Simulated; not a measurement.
# Ga4Pt4Mn4, r2SCAN: a self-consistent calculation at fixed positions

Program: an electronic-structure code (development build), plane waves with its own PAW datasets. The cell is a slab in vacuum. It was generated, and needn't be a real material.

## Input

Lengths are in Å, energies in eV and positions fractional. Keys for the starting density, mixing and convergence are left out.

```yaml
crystal:
  lattice:
    - [5.760194, 0.0, 0.0]
    - [-0.08329, 4.34128, 0.0]
    - [0.0, 0.0, 23.88168388]
  atoms:
    - { symbol: Ga, position: [0.732916, 0.598888, 0.36084393] }
    - { symbol: Ga, position: [0.728723, 0.058779, 0.51825689] }
    - { symbol: Ga, position: [0.277011, 0.083222, 0.42042407] }
    - { symbol: Ga, position: [0.288959, 0.549622, 0.57336376] }
    - { symbol: Pt, position: [0.24704, 0.535325, 0.3559213] }
    - { symbol: Pt, position: [0.239928, 0.058146, 0.5120138] }
    - { symbol: Pt, position: [0.733015, 0.044474, 0.41704165] }
    - { symbol: Pt, position: [0.714857, 0.62289, 0.58130497] }
    - { symbol: Mn, position: [0.956485, 0.571423, 0.45968799] }
    - { symbol: Mn, position: [0.962793, 0.076196, 0.62781336] }
    - { symbol: Mn, position: [0.507994, 0.536677, 0.47414797] }
    - { symbol: Mn, position: [0.540428, 0.108252, 0.6440787] }
kpoints:
  mp_grid: { grid: [3, 4, 1], shift: [0.0, 0.0, 0.0] }
magnetization:
  spin_polarized: false
scf:
  occupations: { method: fermi_dirac }
  lower_state_search: "off"
hamiltonian:
  pseudopotentials: { kind: paw }
  xc: r2scan
efield:
  axis: 3
  dipole_correction: true
  amplitude: -0.073
basis:
  ecutwfc: 500
```

## Result

- Free energy: -80912.3362 eV per cell, -6742.6947 eV per atom (its zero depends on the PAW datasets)
- Energy extrapolated to zero smearing: -80912.0114 eV per cell
- Valence electrons: 184
- k-points at the start of the run: 7
- Spin: not polarised

Electrons near each atom are the smooth valence density's integral over a sphere (radii in Å: Ga 1.40, Pt 1.40, Mn 1.40). The spheres may overlap, only waves up to 11 Å⁻¹ are summed, and the values aren't ionic charges.

| Atom | Electrons |
|---|---|
| Ga 1 | 11.99 |
| Ga 2 | 12.24 |
| Ga 3 | 12.41 |
| Ga 4 | 12.03 |
| Pt 5 | 16.77 |
| Pt 6 | 17.14 |
| Pt 7 | 17.14 |
| Pt 8 | 16.98 |
| Mn 9 | 14.18 |
| Mn 10 | 13.98 |
| Mn 11 | 14.34 |
| Mn 12 | 13.96 |

Long-wave Fourier components of the smooth valence density, as the integral over the cell of the density times exp(-iG·r), in electrons:

| h k l | d, Å | Re | Im |
|---|---|---|---|
| 0 0 1 | 23.882 | -152 | -5.42 |
| 0 0 2 | 11.941 | 78.1 | 7.58 |
| 0 0 3 | 7.961 | -5.28 | -6.33 |
| 0 0 4 | 5.970 | -29.8 | 4.65 |
| 1 0 0 | 5.759 | -11.7 | 10.8 |
| 1 0 1 | 5.599 | 1.75 | -11.0 |
| 1 0 -1 | 5.599 | 17.1 | -6.31 |
| 1 0 2 | 5.187 | 4.06 | 5.79 |
| 1 0 -2 | 5.187 | -13.0 | 0.19 |
| 0 0 5 | 4.776 | 22.6 | -5.36 |
| 1 0 3 | 4.666 | -0.84 | 2.75 |
| 1 0 -3 | 4.666 | 2.55 | 5.94 |
| 0 1 0 | 4.341 | 0.58 | -0.96 |
| 0 1 1 | 4.271 | 7.42 | 19.1 |

This state isn't known to be the ground state. Spin polarisation was switched off, and a magnetic state may lie much lower.
